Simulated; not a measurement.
# TbPd, a composed functional: a self-consistent calculation at fixed positions

Program: an electronic-structure code (development build), plane waves with its own PAW datasets. The cell is a known structure type with other elements put in, at an estimated volume. It was generated, and needn't be a real material.

## Input

Lengths are in Å, energies in eV and positions fractional. Keys for the starting density, mixing and convergence are left out.

```yaml
crystal:
  lattice:
    - [0.0, 2.69399321, 2.69399321]
    - [2.69399321, 0.0, 2.69399321]
    - [2.69399321, 2.69399321, 0.0]
  atoms:
    - { symbol: Tb, position: [0.0, 0.0, 0.0] }
    - { symbol: Pd, position: [0.5, 0.5, 0.5] }
kpoints:
  mp_grid: { grid: [6, 6, 6], shift: [0.0, 0.0, 0.0] }
magnetization:
  spin_polarized: false
scf:
  occupations: { method: fermi_dirac }
  lower_state_search: "off"
hamiltonian:
  pseudopotentials: { kind: paw }
  xc: { exchange: { slater: 0.11, rpw86: 0.89 }, correlation: vwn5 }
basis:
  ecutwfc: 420
```

## Result

- Free energy: -17086.6050 eV per cell, -8543.3025 eV per atom (its zero depends on the PAW datasets)
- Energy extrapolated to zero smearing: -17086.2145 eV per cell
- Valence electrons: 37
- k-points at the start of the run: 16
- Spin: not polarised

Electrons near each atom are the smooth valence density's integral over a sphere (radii in Å: Tb 1.40, Pd 1.40). The spheres may overlap, only waves up to 11 Å⁻¹ are summed, and the values aren't ionic charges.

| Atom | Electrons |
|---|---|
| Tb 1 | 17.24 |
| Pd 2 | 17.68 |

Long-wave Fourier components of the smooth valence density, as the integral over the cell of the density times exp(-iG·r), in electrons:

| h k l | d, Å | Re | Im |
|---|---|---|---|
| 0 0 1 | 3.111 | -0.03 | 0.00 |
| 0 1 0 | 3.111 | -0.03 | 0.00 |
| 1 0 0 | 3.111 | -0.03 | 0.00 |
| 1 1 1 | 3.111 | -0.03 | 0.00 |
| 0 1 1 | 2.694 | 21.4 | 0.00 |
| 1 0 1 | 2.694 | 21.4 | 0.00 |
| 1 1 0 | 2.694 | 21.4 | 0.00 |
| 0 1 -1 | 1.905 | 14.0 | 0.00 |
| 1 0 -1 | 1.905 | 14.0 | 0.00 |
| 1 1 2 | 1.905 | 14.0 | 0.00 |
| 1 2 1 | 1.905 | 14.0 | 0.00 |
| 1 -1 0 | 1.905 | 14.0 | 0.00 |
| 2 1 1 | 1.905 | 14.0 | 0.00 |
| 0 1 2 | 1.625 | 0.47 | 0.00 |

A later search on this cell and these settings reached a state 107 meV per atom lower, so the state above isn't the ground state. Spin polarisation was switched off, and a magnetic state may lie much lower.
